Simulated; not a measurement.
# Ni6MnO8, PBE: a self-consistent calculation at fixed positions

Program: an electronic-structure code (development build), plane waves with its own PAW datasets. The cell is disordered. It was generated, and needn't be a real material.

## Input

Lengths are in Å, energies in eV and positions fractional. Keys for the starting density, mixing and convergence are left out.

```yaml
crystal:
  lattice:
    - [5.147325, -0.079914, -0.506275]
    - [0.132389, 5.962846, -1.290331]
    - [-1.436884, -0.380607, 5.600625]
  atoms:
    - { symbol: Ni, position: [0.002235, 0.617526, 0.494659] }
    - { symbol: Ni, position: [0.246346, 0.313723, 0.249021] }
    - { symbol: Ni, position: [0.564274, 0.784457, 0.775018] }
    - { symbol: Ni, position: [0.097155, 0.989731, 0.396969] }
    - { symbol: Ni, position: [0.275486, 0.321874, 0.814175] }
    - { symbol: Ni, position: [0.488666, 0.730519, 0.291977] }
    - { symbol: Mn, position: [0.731816, 0.128674, 0.637335] }
    - { symbol: O, position: [0.818161, 0.264934, 0.331238] }
    - { symbol: O, position: [0.646033, 0.465894, 0.532301] }
    - { symbol: O, position: [0.180458, 0.939472, 0.789454] }
    - { symbol: O, position: [0.536403, 0.050552, 0.200565] }
    - { symbol: O, position: [0.888374, 0.053833, 0.026564] }
    - { symbol: O, position: [0.686586, 0.448363, 0.09509] }
    - { symbol: O, position: [0.161674, 0.674895, 0.917329] }
    - { symbol: O, position: [0.925485, 0.475589, 0.939536] }
kpoints:
  mp_grid: { grid: [4, 3, 4], shift: [0.0, 0.0, 0.5] }
magnetization:
  spin_polarized: false
scf:
  occupations: { method: fermi_dirac }
  lower_state_search: "off"
hamiltonian:
  pseudopotentials: { kind: paw }
  xc: pbe
basis:
  ecutwfc: 420
```

## Result

- Free energy: -43447.2925 eV per cell, -2896.4862 eV per atom (its zero depends on the PAW datasets)
- Energy extrapolated to zero smearing: -43446.8719 eV per cell
- Valence electrons: 171
- k-points at the start of the run: 24
- Spin: not polarised

Electrons near each atom are the smooth valence density's integral over a sphere (radii in Å: Ni 1.38, Mn 1.40, O 0.95). The spheres may overlap, only waves up to 11 Å⁻¹ are summed, and the values aren't ionic charges.

| Atom | Electrons |
|---|---|
| Ni 1 | 17.35 |
| Ni 2 | 17.27 |
| Ni 3 | 17.14 |
| Ni 4 | 17.33 |
| Ni 5 | 17.26 |
| Ni 6 | 17.31 |
| Mn 7 | 14.05 |
| O 8 | 5.37 |
| O 9 | 5.45 |
| O 10 | 5.37 |
| O 11 | 5.39 |
| O 12 | 5.41 |
| O 13 | 5.39 |
| O 14 | 5.39 |
| O 15 | 5.36 |

Long-wave Fourier components of the smooth valence density, as its integral over the cell times exp(-iG·r), in electrons:

| h k l | d, Å | Re | Im |
|---|---|---|---|
| 0 1 0 | 5.853 | -2.03 | -0.82 |
| 0 0 1 | 5.228 | -18.2 | -4.10 |
| 1 0 0 | 4.851 | 0.38 | -11.7 |
| 0 1 -1 | 4.595 | -1.67 | -9.81 |
| 1 0 -1 | 4.395 | -4.17 | -3.84 |
| 1 -1 0 | 3.877 | 8.85 | 17.0 |
| 1 1 -1 | 3.843 | 2.79 | 8.04 |
| 1 1 0 | 3.608 | -8.74 | -8.13 |
| 0 1 1 | 3.447 | -9.79 | -7.94 |
| 1 -1 -1 | 3.258 | 10.0 | 19.7 |
| 1 0 1 | 3.066 | -21.3 | -8.72 |
| 1 -1 1 | 2.988 | 2.68 | 5.40 |
| 0 2 -1 | 2.929 | -2.47 | 24.1 |
| 0 2 0 | 2.927 | -14.1 | 1.49 |

This state isn't known to be the ground state.
